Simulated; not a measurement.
# Hg4Pd4, r2SCAN: a self-consistent calculation at fixed positions

Program: an electronic-structure code (development build), plane waves with its own PAW datasets. The cell is a slab in vacuum. It was generated, and needn't be a real material.

## Input

Lengths are in Å, energies in eV and positions fractional. Keys for the starting density, mixing and convergence are left out.

```yaml
crystal:
  lattice:
    - [4.318823, 0.0, 0.0]
    - [-0.032833, -4.314341, 0.0]
    - [0.0, 0.0, 22.62350871]
  atoms:
    - { symbol: Hg, position: [0.992369, 2.1e-05, 0.38097634] }
    - { symbol: Hg, position: [0.994956, 0.014865, 0.54550356] }
    - { symbol: Pd, position: [0.505298, 0.995332, 0.45629723] }
    - { symbol: Pd, position: [0.47623, 0.008536, 0.62256536] }
    - { symbol: Pd, position: [0.997757, 0.54234, 0.45793642] }
    - { symbol: Pd, position: [0.007798, 0.509865, 0.62428463] }
    - { symbol: Hg, position: [0.513561, 0.496006, 0.37571537] }
    - { symbol: Hg, position: [0.487669, 0.498071, 0.54186879] }
kpoints:
  mp_grid: { grid: [4, 4, 1], shift: [0.5, 0.5, 0.0] }
magnetization:
  spin_polarized: false
scf:
  occupations: { method: fermi_dirac }
  lower_state_search: "off"
hamiltonian:
  pseudopotentials: { kind: paw }
  xc: r2scan
efield:
  axis: 3
  dipole_correction: true
  amplitude: 0.175
basis:
  ecutwfc: 500
```

## Result

- Free energy: -83252.7869 eV per cell, -10406.5984 eV per atom (its zero depends on the PAW datasets)
- Energy extrapolated to zero smearing: -83252.7124 eV per cell
- Valence electrons: 152
- k-points at the start of the run: 8
- Spin: not polarised

Electrons near each atom are the smooth valence density's integral over a sphere (radii in Å: Hg 1.40, Pd 1.40). The spheres may overlap, only waves up to 11 Å⁻¹ are summed, and the values aren't ionic charges.

| Atom | Electrons |
|---|---|
| Hg 1 | 18.65 |
| Hg 2 | 18.69 |
| Pd 3 | 17.29 |
| Pd 4 | 17.15 |
| Pd 5 | 17.31 |
| Pd 6 | 17.13 |
| Hg 7 | 18.60 |
| Hg 8 | 18.68 |

Long-wave Fourier components of the smooth valence density, as its integral over the cell times exp(-iG·r), in electrons:

| h k l | d, Å | Re | Im |
|---|---|---|---|
| 0 0 1 | 22.623 | -127 | -1.20 |
| 0 0 2 | 11.312 | 65.0 | 1.42 |
| 0 0 3 | 7.541 | -0.88 | -0.39 |
| 0 0 4 | 5.656 | -35.3 | -1.35 |
| 0 0 5 | 4.525 | 34.0 | 2.96 |
| 1 0 0 | 4.319 | 0.22 | -0.81 |
| 0 1 0 | 4.314 | 0.44 | 2.30 |
| 1 0 1 | 4.242 | 3.43 | 1.64 |
| 1 0 -1 | 4.242 | -4.15 | -0.47 |
| 0 1 1 | 4.238 | 0.45 | -1.97 |
| 0 1 -1 | 4.238 | -1.95 | -2.60 |
| 1 0 2 | 4.035 | -4.96 | -1.06 |
| 1 0 -2 | 4.035 | 6.02 | 0.97 |
| 0 1 2 | 4.031 | -1.28 | 2.10 |

This state isn't known to be the ground state.
